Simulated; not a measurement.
# PtGeHf, PBE: a self-consistent calculation at fixed positions

Program: an electronic-structure code (development build), plane waves with its own PAW datasets. The cell is a known structure type with other elements put in, then strained and with its atoms displaced. It was generated, and needn't be a real material.

## Input

Lengths are in Å, energies in eV and positions fractional. Keys for the starting density, mixing and convergence are left out.

```yaml
crystal:
  lattice:
    - [-0.121257, 2.897052, 3.01213]
    - [3.086713, -0.107177, 2.998049]
    - [3.04862, 2.844879, -0.069084]
  atoms:
    - { symbol: Pt, position: [0.479021, 0.514389, 0.490257] }
    - { symbol: Ge, position: [0.000131, 0.993055, 0.016932] }
    - { symbol: Hf, position: [0.221819, 0.250798, 0.271714] }
kpoints:
  mp_grid: { grid: [5, 5, 5], shift: [0.0, 0.5, 0.5] }
magnetization:
  spin_polarized: false
scf:
  occupations: { method: fermi_dirac, width: 0.0326 }
  lower_state_search: "off"
hamiltonian:
  pseudopotentials: { kind: paw }
  xc: pbe
basis:
  ecutwfc: 420
```

## Result

- Free energy: -32539.9045 eV per cell, -10846.6348 eV per atom (its zero depends on the PAW datasets)
- Energy extrapolated to zero smearing: -32539.9017 eV per cell
- Valence electrons: 58
- k-points at the start of the run: 63
- Spin: not polarised

Electrons near each atom are the smooth valence density's integral over a sphere (radii in Å: Pt 1.40, Ge 1.40, Hf 1.40). The spheres may overlap, only waves up to 11 Å⁻¹ are summed, and the values aren't ionic charges.

| Atom | Electrons |
|---|---|
| Pt 1 | 17.21 |
| Ge 2 | 13.23 |
| Hf 3 | 24.47 |

Long-wave Fourier components of the smooth valence density, as the integral over the cell of the density times exp(-iG·r), in electrons:

| h k l | d, Å | Re | Im |
|---|---|---|---|
| 1 0 0 | 3.564 | 1.63 | -20.6 |
| 0 1 0 | 3.548 | -1.93 | -17.6 |
| 0 0 1 | 3.485 | -4.43 | -20.7 |
| 1 1 1 | 3.381 | -2.33 | 16.7 |
| 0 1 1 | 3.124 | 3.41 | 1.59 |
| 1 1 0 | 3.038 | 3.41 | -2.15 |
| 1 0 1 | 2.921 | 2.75 | 0.33 |
| 1 0 -1 | 2.209 | 28.2 | 5.53 |
| 1 -1 0 | 2.192 | 28.3 | 3.72 |
| 1 2 1 | 2.149 | 27.9 | 0.33 |
| 0 1 -1 | 2.127 | 27.5 | 1.77 |
| 2 1 1 | 2.086 | 26.6 | 3.78 |
| 1 1 2 | 2.079 | 26.7 | -1.44 |
| 1 -1 -1 | 1.907 | -2.32 | 10.3 |

This state isn't known to be the ground state.
